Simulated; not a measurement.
# Ba3Sb2Cl2O5, PBE: a self-consistent calculation at fixed positions

Program: an electronic-structure code (development build), plane waves with its own PAW datasets. The cell is a slab in vacuum. It was generated, and needn't be a real material.

## Input

Lengths are in Å, energies in eV and positions fractional. Keys for the starting density, mixing and convergence are left out.

```yaml
crystal:
  lattice:
    - [4.222683, 0.0, 0.0]
    - [2.052258, 12.248452, 0.0]
    - [0.0, 0.0, 20.09113332]
  atoms:
    - { symbol: Ba, position: [0.456011, 0.053088, 0.5547815] }
    - { symbol: Ba, position: [0.296556, 0.365466, 0.52284989] }
    - { symbol: Ba, position: [0.597341, 0.744022, 0.58845266] }
    - { symbol: Sb, position: [0.064511, 0.86014, 0.46943314] }
    - { symbol: Sb, position: [0.913123, 0.177725, 0.43758024] }
    - { symbol: Cl, position: [0.166417, 0.623569, 0.49547881] }
    - { symbol: Cl, position: [0.78503, 0.41591, 0.41154734] }
    - { symbol: O, position: [0.047524, 0.875276, 0.57343995] }
    - { symbol: O, position: [0.568495, 0.837872, 0.47208111] }
    - { symbol: O, position: [0.861877, 0.236933, 0.53362046] }
    - { symbol: O, position: [0.391236, 0.203794, 0.43370545] }
    - { symbol: O, position: [0.982878, 0.018288, 0.45309007] }
kpoints:
  mp_grid: { grid: [4, 2, 1], shift: [0.0, 0.0, 0.0] }
magnetization:
  spin_polarized: false
scf:
  occupations: { method: fermi_dirac }
hamiltonian:
  pseudopotentials: { kind: paw }
  xc: pbe
basis:
  ecutwfc: 420
```

## Result

- Free energy: -35821.8164 eV per cell, -2985.1514 eV per atom (its zero depends on the PAW datasets)
- Energy extrapolated to zero smearing: -35821.7689 eV per cell
- Valence electrons: 104
- k-points at the start of the run: 6
- Spin: not polarised

Electrons near each atom are the smooth valence density's integral over a sphere (radii in Å: Ba 1.40, Sb 1.40, Cl 1.28, O 0.95). The spheres may overlap, only waves up to 11 Å⁻¹ are summed, and the values aren't ionic charges.

| Atom | Electrons |
|---|---|
| Ba 1 | 7.32 |
| Ba 2 | 7.38 |
| Ba 3 | 7.38 |
| Sb 4 | 13.33 |
| Sb 5 | 13.31 |
| Cl 6 | 6.20 |
| Cl 7 | 6.18 |
| O 8 | 5.61 |
| O 9 | 5.65 |
| O 10 | 5.63 |
| O 11 | 5.62 |
| O 12 | 5.76 |

Long-wave Fourier components of the smooth valence density, as its integral over the cell times exp(-iG·r), in electrons:

| h k l | d, Å | Re | Im |
|---|---|---|---|
| 0 0 1 | 20.091 | -96.1 | -4.18 |
| 0 1 0 | 12.248 | 22.3 | -4.27 |
| 0 1 1 | 10.458 | -30.5 | 3.91 |
| 0 1 -1 | 10.458 | -11.6 | 3.87 |
| 0 0 2 | 10.046 | 75.3 | 8.47 |
| 0 1 2 | 7.767 | 32.5 | -1.64 |
| 0 1 -2 | 7.767 | 2.61 | -3.58 |
| 0 0 3 | 6.697 | -48.1 | -12.2 |
| 0 2 0 | 6.124 | -17.1 | 9.53 |
| 0 1 3 | 5.876 | -26.6 | -3.16 |
| 0 1 -3 | 5.876 | 2.47 | 3.72 |
| 0 2 1 | 5.858 | 14.4 | -9.64 |
| 0 2 -1 | 5.858 | 16.9 | -8.48 |
| 0 2 2 | 5.229 | -9.44 | 8.15 |

This state isn't known to be the ground state.
